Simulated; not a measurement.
# ZrSrSi2O7, r2SCAN: a self-consistent calculation at fixed positions

Program: an electronic-structure code (development build), plane waves with its own PAW datasets. The cell is a known structure type with other elements put in, then strained and with its atoms displaced. It was generated, and needn't be a real material.

## Input

Lengths are in Å, energies in eV and positions fractional. Keys for the starting density, mixing and convergence are left out.

```yaml
crystal:
  lattice:
    - [3.49638, 4.519891, -0.072387]
    - [3.457827, -4.489384, 0.187964]
    - [0.88622, 0.142199, -4.66193]
  atoms:
    - { symbol: Zr, position: [0.309688, 0.698412, 0.43682] }
    - { symbol: Sr, position: [0.729817, 0.296161, 0.508795] }
    - { symbol: Si, position: [0.181492, 0.200801, 0.090911] }
    - { symbol: Si, position: [0.761582, 0.790944, 0.909493] }
    - { symbol: O, position: [0.932892, 0.047506, 0.017402] }
    - { symbol: O, position: [0.390421, 0.371924, 0.785351] }
    - { symbol: O, position: [0.655875, 0.631775, 0.210227] }
    - { symbol: O, position: [0.314135, 0.026806, 0.263584] }
    - { symbol: O, position: [0.976173, 0.619024, 0.752346] }
    - { symbol: O, position: [0.1124, 0.402298, 0.288574] }
    - { symbol: O, position: [0.555857, 0.871649, 0.720117] }
kpoints:
  mp_grid: { grid: [4, 4, 4], shift: [0.5, 0.5, 0.0] }
magnetization:
  spin_polarized: false
scf:
  occupations: { method: fermi_dirac }
  lower_state_search: "off"
hamiltonian:
  pseudopotentials: { kind: paw }
  xc: r2scan
basis:
  ecutwfc: 500
```

## Result

- Free energy: -13023.9121 eV per cell, -1183.9920 eV per atom (its zero depends on the PAW datasets)
- Energy extrapolated to zero smearing: -13023.9121 eV per cell
- Valence electrons: 72
- k-points at the start of the run: 32
- Spin: not polarised

Electrons near each atom are the smooth valence density's integral over a sphere (radii in Å: Zr 1.40, Sr 1.40, Si 1.40, O 0.95). The spheres may overlap, only waves up to 11 Å⁻¹ are summed, and the values aren't ionic charges.

| Atom | Electrons |
|---|---|
| Zr 1 | 10.13 |
| Sr 2 | 8.24 |
| Si 3 | 6.95 |
| Si 4 | 6.03 |
| O 5 | 6.01 |
| O 6 | 5.74 |
| O 7 | 5.89 |
| O 8 | 5.89 |
| O 9 | 5.72 |
| O 10 | 6.00 |
| O 11 | 5.80 |

Long-wave Fourier components of the smooth valence density, as its integral over the cell times exp(-iG·r), in electrons:

| h k l | d, Å | Re | Im |
|---|---|---|---|
| 0 1 0 | 5.457 | -5.47 | 3.52 |
| 1 0 0 | 5.447 | -3.18 | -3.48 |
| 0 0 1 | 4.670 | -5.83 | -3.20 |
| 1 -1 0 | 4.499 | -1.80 | 5.86 |
| 1 0 1 | 3.889 | -0.22 | 1.29 |
| 0 1 1 | 3.738 | 5.23 | -2.96 |
| 1 1 0 | 3.427 | -2.21 | -3.96 |
| 0 1 -1 | 3.385 | 8.90 | -0.64 |
| 1 -1 1 | 3.339 | 19.1 | -1.53 |
| 1 0 -1 | 3.279 | 12.6 | 5.75 |
| 1 -1 -1 | 3.149 | 15.7 | 1.28 |
| 1 1 1 | 3.019 | -18.2 | -0.24 |
| 1 -2 0 | 2.749 | 3.38 | 3.79 |
| 2 -1 0 | 2.746 | -0.09 | 2.86 |

This state isn't known to be the ground state.
